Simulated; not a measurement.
# Ru2I2PdHg, a composed functional: a self-consistent calculation at fixed positions

Program: an electronic-structure code (development build), plane waves with its own PAW datasets. The cell is a stack of two films. It was generated, and needn't be a real material.

## Input

Lengths are in Å, energies in eV and positions fractional. Keys for the starting density, mixing and convergence are left out.

```yaml
crystal:
  lattice:
    - [3.707827, -0.07866, 0.080468]
    - [-0.111242, 4.834147, -0.090789]
    - [0.191859, -0.153065, 8.833011]
  atoms:
    - { symbol: Ru, position: [0.628795, 0.383102, 0.194106] }
    - { symbol: Ru, position: [0.602273, 0.933209, 0.525273] }
    - { symbol: I, position: [0.194785, 0.912819, 0.194219] }
    - { symbol: I, position: [0.066976, 0.436765, 0.481953] }
    - { symbol: Pd, position: [0.732855, 0.919761, 0.876649] }
    - { symbol: Hg, position: [0.170526, 0.425187, 0.882936] }
kpoints:
  mp_grid: { grid: [5, 4, 2], shift: [0.0, 0.5, 0.0] }
magnetization:
  spin_polarized: false
scf:
  occupations: { method: fermi_dirac, width: 0.0347 }
  lower_state_search: "off"
hamiltonian:
  pseudopotentials: { kind: paw }
  xc: { exchange: rpw86, correlation: none }
basis:
  ecutwfc: 420
```

## Result

- Free energy: -47398.3237 eV per cell, -7899.7206 eV per atom (its zero depends on the PAW datasets)
- Energy extrapolated to zero smearing: -47398.2953 eV per cell
- Valence electrons: 104
- k-points at the start of the run: 20
- Spin: not polarised

Electrons near each atom are the smooth valence density's integral over a sphere (radii in Å: Ru 1.40, I 1.40, Pd 1.40, Hg 1.40). The spheres may overlap, only waves up to 11 Å⁻¹ are summed, and the values aren't ionic charges.

| Atom | Electrons |
|---|---|
| Ru 1 | 14.71 |
| Ru 2 | 14.61 |
| I 3 | 15.05 |
| I 4 | 15.00 |
| Pd 5 | 16.96 |
| Hg 6 | 18.46 |

Long-wave Fourier components of the smooth valence density, as its integral over the cell times exp(-iG·r), in electrons:

| h k l | d, Å | Re | Im |
|---|---|---|---|
| 0 0 1 | 8.823 | 6.21 | -3.73 |
| 0 1 0 | 4.829 | -0.10 | -1.75 |
| 0 0 2 | 4.411 | 6.84 | 12.9 |
| 0 1 -1 | 4.299 | 2.89 | -1.77 |
| 0 1 1 | 4.175 | -3.03 | 0.04 |
| 1 0 0 | 3.703 | 3.34 | -0.26 |
| 1 0 1 | 3.467 | -3.92 | 1.72 |
| 1 0 -1 | 3.364 | 5.86 | -6.94 |
| 0 1 -2 | 3.315 | -4.31 | 7.71 |
| 0 1 2 | 3.202 | -1.46 | -6.54 |
| 1 -1 0 | 3.001 | -9.18 | 19.5 |
| 0 0 3 | 2.941 | -49.6 | 28.8 |
| 1 0 2 | 2.897 | 4.94 | 13.4 |
| 1 -1 1 | 2.891 | -20.3 | -0.75 |

This state isn't known to be the ground state.
